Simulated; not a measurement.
# B3Pt6Nd3, PBE: a self-consistent calculation at fixed positions

Program: an electronic-structure code (development build), plane waves with its own PAW datasets. The cell is a slab in vacuum. It was generated, and needn't be a real material.

## Input

Lengths are in Å, energies in eV and positions fractional. Keys for the starting density, mixing and convergence are left out.

```yaml
crystal:
  lattice:
    - [5.23354, 0.0, 0.0]
    - [-0.138526, 7.943357, 0.0]
    - [0.0, 0.0, 12.930487]
  atoms:
    - { symbol: B, position: [0.940916, 0.492581, 0.29871] }
    - { symbol: B, position: [0.533866, 0.816748, 0.313869] }
    - { symbol: B, position: [0.741241, 0.158855, 0.136459] }
    - { symbol: Pt, position: [0.414661, 0.03812, 0.196666] }
    - { symbol: Pt, position: [0.467123, 0.324697, 0.079938] }
    - { symbol: Pt, position: [0.171807, 0.687854, 0.031479] }
    - { symbol: Pt, position: [0.995088, 0.009297, 0.086318] }
    - { symbol: Pt, position: [0.991404, 0.319301, 0.197855] }
    - { symbol: Pt, position: [0.200072, 0.698543, 0.248545] }
    - { symbol: Nd, position: [0.977265, 0.021476, 0.333333] }
    - { symbol: Nd, position: [0.47556, 0.309044, 0.330032] }
    - { symbol: Nd, position: [0.729916, 0.704816, 0.149366] }
kpoints:
  mp_grid: { grid: [4, 3, 1], shift: [0.0, 0.5, 0.0] }
magnetization:
  spin_polarized: false
scf:
  occupations: { method: fermi_dirac }
  lower_state_search: "off"
hamiltonian:
  pseudopotentials: { kind: paw }
  xc: pbe
basis:
  ecutwfc: 420
```

## Result

- Free energy: -97592.1210 eV per cell, -8132.6768 eV per atom (its zero depends on the PAW datasets)
- Energy extrapolated to zero smearing: -97591.1699 eV per cell
- Valence electrons: 159
- k-points at the start of the run: 7
- Spin: not polarised

Electrons near each atom are the smooth valence density's integral over a sphere (radii in Å: B 1.15, Pt 1.40, Nd 1.40). The spheres may overlap, only waves up to 11 Å⁻¹ are summed, and the values aren't ionic charges.

| Atom | Electrons |
|---|---|
| B 1 | 2.87 |
| B 2 | 2.52 |
| B 3 | 3.56 |
| Pt 4 | 17.16 |
| Pt 5 | 16.85 |
| Pt 6 | 16.79 |
| Pt 7 | 17.13 |
| Pt 8 | 17.33 |
| Pt 9 | 17.07 |
| Nd 10 | 11.58 |
| Nd 11 | 11.57 |
| Nd 12 | 11.64 |

Long-wave Fourier components of the smooth valence density, as the integral over the cell of the density times exp(-iG·r), in electrons:

| h k l | d, Å | Re | Im |
|---|---|---|---|
| 0 0 1 | 12.931 | 53.9 | -113 |
| 0 1 0 | 7.943 | 10.7 | -4.72 |
| 0 1 1 | 6.768 | -8.03 | -4.56 |
| 0 1 -1 | 6.768 | 8.02 | 15.6 |
| 0 0 2 | 6.465 | -30.3 | -44.3 |
| 1 0 0 | 5.233 | 12.7 | -23.1 |
| 0 1 2 | 5.014 | -6.38 | 2.67 |
| 0 1 -2 | 5.014 | -3.29 | 10.2 |
| 1 0 1 | 4.851 | -6.51 | -17.7 |
| 1 0 -1 | 4.851 | 19.8 | -3.11 |
| 1 -1 0 | 4.405 | -3.34 | -13.1 |
| 1 1 0 | 4.335 | 20.3 | 19.3 |
| 0 0 3 | 4.310 | -0.18 | -7.78 |
| 1 -1 1 | 4.170 | -7.37 | -1.99 |

This state isn't known to be the ground state. Spin polarisation was switched off, and a magnetic state may lie much lower.
